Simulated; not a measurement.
# CrH2, r2SCAN: a self-consistent calculation at fixed positions

Program: an electronic-structure code (development build), plane waves with its own PAW datasets. The system is an isolated atom, molecule or cluster in a periodic box.

## Input

Lengths are in Å, energies in eV and positions fractional. Keys for the starting density, mixing and convergence are left out.

```yaml
crystal:
  lattice:
    - [8.958014, 0.0, 0.0]
    - [0.0, 10.168187, 0.0]
    - [0.0, 0.0, 8.760267]
  atoms:
    - { symbol: Cr, position: [0.499633867, 0.492233084, 0.503124937], spin: 3 }
    - { symbol: H, position: [0.420847121, 0.629240232, 0.430347006] }
    - { symbol: H, position: [0.579152879, 0.370759768, 0.569652994] }
kpoints:
  mp_grid: { grid: [1, 1, 1], shift: [0.0, 0.0, 0.0] }
magnetization:
  spin_polarized: true
scf:
  occupations: { method: cold, width: 0.0188 }
hamiltonian:
  pseudopotentials: { kind: paw }
  xc: r2scan
basis:
  ecutwfc: 500
```

## Result

- Free energy: -3410.0537 eV per cell, -1136.6846 eV per atom (its zero depends on the PAW datasets)
- Energy extrapolated to zero smearing: -3410.0537 eV per cell
- Valence electrons: 16
- k-points at the start of the run: 1
- Spin: collinear
- Total spin moment of the cell: about 4.0 μB

Electrons near each atom are the smooth valence density's integral over a sphere (radii in Å: Cr 1.40, H 0.66). The spheres may overlap, only waves up to 11 Å⁻¹ are summed, and the values aren't ionic charges. The spin moments are the program's own, from other spheres that don't overlap.

| Atom | Electrons | Spin moment, μB |
|---|---|---|
| Cr 1 | 13.00 | 2.44 |
| H 2 | 0.68 | -0.03 |
| H 3 | 0.75 | -0.02 |

Long-wave Fourier components of the smooth valence density, as its integral over the cell times exp(-iG·r), in electrons:

| h k l | d, Å | Re | Im |
|---|---|---|---|
| 0 1 0 | 10.168 | -14.5 | -0.58 |
| 1 0 0 | 8.958 | -14.9 | -0.05 |
| 0 0 1 | 8.760 | -15.0 | 0.23 |
| 1 1 0 | 6.722 | 14.6 | 0.62 |
| 1 -1 0 | 6.722 | 12.7 | -0.52 |
| 0 1 1 | 6.637 | 14.5 | 0.35 |
| 0 1 -1 | 6.637 | 12.8 | 0.78 |
| 1 0 1 | 6.263 | 13.5 | -0.19 |
| 1 0 -1 | 6.263 | 14.6 | 0.27 |
| 1 1 1 | 5.333 | -14.1 | -0.37 |
| 1 1 -1 | 5.333 | -13.4 | -0.82 |
| 1 -1 1 | 5.333 | -11.1 | 0.71 |
| 1 -1 -1 | 5.333 | -13.2 | 0.30 |
| 0 2 0 | 5.084 | 11.3 | 1.08 |

This state isn't known to be the ground state.
